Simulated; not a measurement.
# Br4Au4, PBE: a self-consistent calculation at fixed positions

Program: an electronic-structure code (development build), plane waves with its own PAW datasets. The cell matches entry 1510610 of the Crystallography Open Database, at 0.994 times its volume per atom.

## Input

Lengths are in Å, energies in eV and positions fractional. Keys for the starting density, mixing and convergence are left out.

```yaml
crystal:
  lattice:
    - [4.287328, 0.0, 0.0]
    - [0.0, 4.287328, 0.0]
    - [0.0, 0.0, 12.121481]
  atoms:
    - { symbol: Br, position: [0.25, 0.25, 0.157] }
    - { symbol: Br, position: [0.25, 0.25, 0.657] }
    - { symbol: Br, position: [0.75, 0.75, 0.343] }
    - { symbol: Br, position: [0.75, 0.75, 0.843] }
    - { symbol: Au, position: [0.0, 0.0, 0.0] }
    - { symbol: Au, position: [0.5, 0.0, 0.5] }
    - { symbol: Au, position: [0.5, 0.5, 0.0] }
    - { symbol: Au, position: [0.0, 0.5, 0.5] }
kpoints:
  mp_grid: { grid: [4, 4, 2], shift: [0.0, 0.0, 0.0] }
magnetization:
  spin_polarized: false
scf:
  occupations: { method: methfessel_paxton, width: 0.0974 }
  lower_state_search: "off"
hamiltonian:
  pseudopotentials: { kind: paw }
  xc: pbe
basis:
  ecutwfc: 420
```

## Result

- Free energy: -63730.8698 eV per cell, -7966.3587 eV per atom (its zero depends on the PAW datasets)
- Energy extrapolated to zero smearing: -63730.8698 eV per cell
- Valence electrons: 104
- k-points at the start of the run: 12
- Spin: not polarised

Electrons near each atom are the smooth valence density's integral over a sphere (radii in Å: Br 1.40, Au 1.40). The spheres may overlap, only waves up to 11 Å⁻¹ are summed, and the values aren't ionic charges.

| Atom | Electrons |
|---|---|
| Br 1 | 6.18 |
| Br 2 | 6.18 |
| Br 3 | 6.18 |
| Br 4 | 6.18 |
| Au 5 | 17.86 |
| Au 6 | 17.86 |
| Au 7 | 17.86 |
| Au 8 | 17.86 |

Long-wave Fourier components of the smooth valence density, as its integral over the cell times exp(-iG·r), in electrons:

| h k l | d, Å | Re | Im |
|---|---|---|---|
| 0 0 2 | 6.061 | 58.0 | 0.00 |
| 0 1 2 | 3.500 | -13.1 | 0.00 |
| 0 1 -2 | 3.500 | 13.1 | 0.00 |
| 1 0 2 | 3.500 | -13.1 | 0.00 |
| 1 0 -2 | 3.500 | 13.1 | 0.00 |
| 1 1 0 | 3.032 | -11.2 | 0.00 |
| 1 -1 0 | 3.032 | 11.2 | 0.00 |
| 0 0 4 | 3.030 | 39.2 | 0.00 |
| 1 1 1 | 2.941 | 45.8 | 0.00 |
| 1 1 -1 | 2.941 | 45.8 | 0.00 |
| 1 -1 1 | 2.941 | 45.8 | 0.00 |
| 1 -1 -1 | 2.941 | 45.8 | 0.00 |
| 1 1 2 | 2.711 | 3.58 | 0.00 |
| 1 1 -2 | 2.711 | 3.58 | 0.00 |

This state isn't known to be the ground state.
